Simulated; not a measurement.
# LaTl, r2SCAN: a self-consistent calculation at fixed positions

Program: an electronic-structure code (development build), plane waves with its own PAW datasets. The cell is a known structure type with other elements put in, then strained and with its atoms displaced. It was generated, and needn't be a real material.

## Input

Lengths are in Å, energies in eV and positions fractional. Keys for the starting density, mixing and convergence are left out.

```yaml
crystal:
  lattice:
    - [3.790219, 0.010916, -0.007623]
    - [0.010916, 3.931651, -0.020345]
    - [-0.007623, -0.020345, 4.038232]
  atoms:
    - { symbol: La, position: [0.509877, 0.572402, 0.489007] }
    - { symbol: Tl, position: [0.00319, 0.986621, 0.011312] }
kpoints:
  mp_grid: { grid: [5, 5, 5], shift: [0.0, 0.0, 0.5] }
magnetization:
  spin_polarized: false
scf:
  occupations: { method: gaussian, width: 0.0126 }
  lower_state_search: "off"
hamiltonian:
  pseudopotentials: { kind: paw }
  xc: r2scan
basis:
  ecutwfc: 500
```

## Result

- Free energy: -17724.1706 eV per cell, -8862.0853 eV per atom (its zero depends on the PAW datasets)
- Energy extrapolated to zero smearing: -17724.1705 eV per cell
- Valence electrons: 24
- k-points at the start of the run: 63
- Spin: not polarised

Electrons near each atom are the smooth valence density's integral over a sphere (radii in Å: La 1.40, Tl 1.40). The spheres may overlap, only waves up to 11 Å⁻¹ are summed, and the values aren't ionic charges.

| Atom | Electrons |
|---|---|
| La 1 | 8.21 |
| Tl 2 | 11.45 |

Long-wave Fourier components of the smooth valence density, as its integral over the cell times exp(-iG·r), in electrons:

| h k l | d, Å | Re | Im |
|---|---|---|---|
| 0 0 1 | 4.038 | 3.06 | -1.06 |
| 0 1 0 | 3.932 | 3.67 | 3.32 |
| 1 0 0 | 3.790 | 3.13 | 0.17 |
| 0 1 -1 | 2.831 | 9.44 | -0.78 |
| 0 1 1 | 2.803 | 9.59 | -1.23 |
| 1 0 -1 | 2.769 | 9.62 | -0.12 |
| 1 0 1 | 2.758 | 9.57 | -0.55 |
| 1 1 0 | 2.736 | 9.07 | -1.23 |
| 1 -1 0 | 2.721 | 9.14 | 0.61 |
| 1 1 -1 | 2.276 | 2.76 | 1.88 |
| 1 -1 1 | 2.261 | 2.58 | -1.79 |
| 1 1 1 | 2.255 | 2.63 | 0.92 |
| 1 -1 -1 | 2.252 | 2.53 | -0.84 |
| 0 0 2 | 2.019 | 5.28 | -0.34 |

This state isn't known to be the ground state.
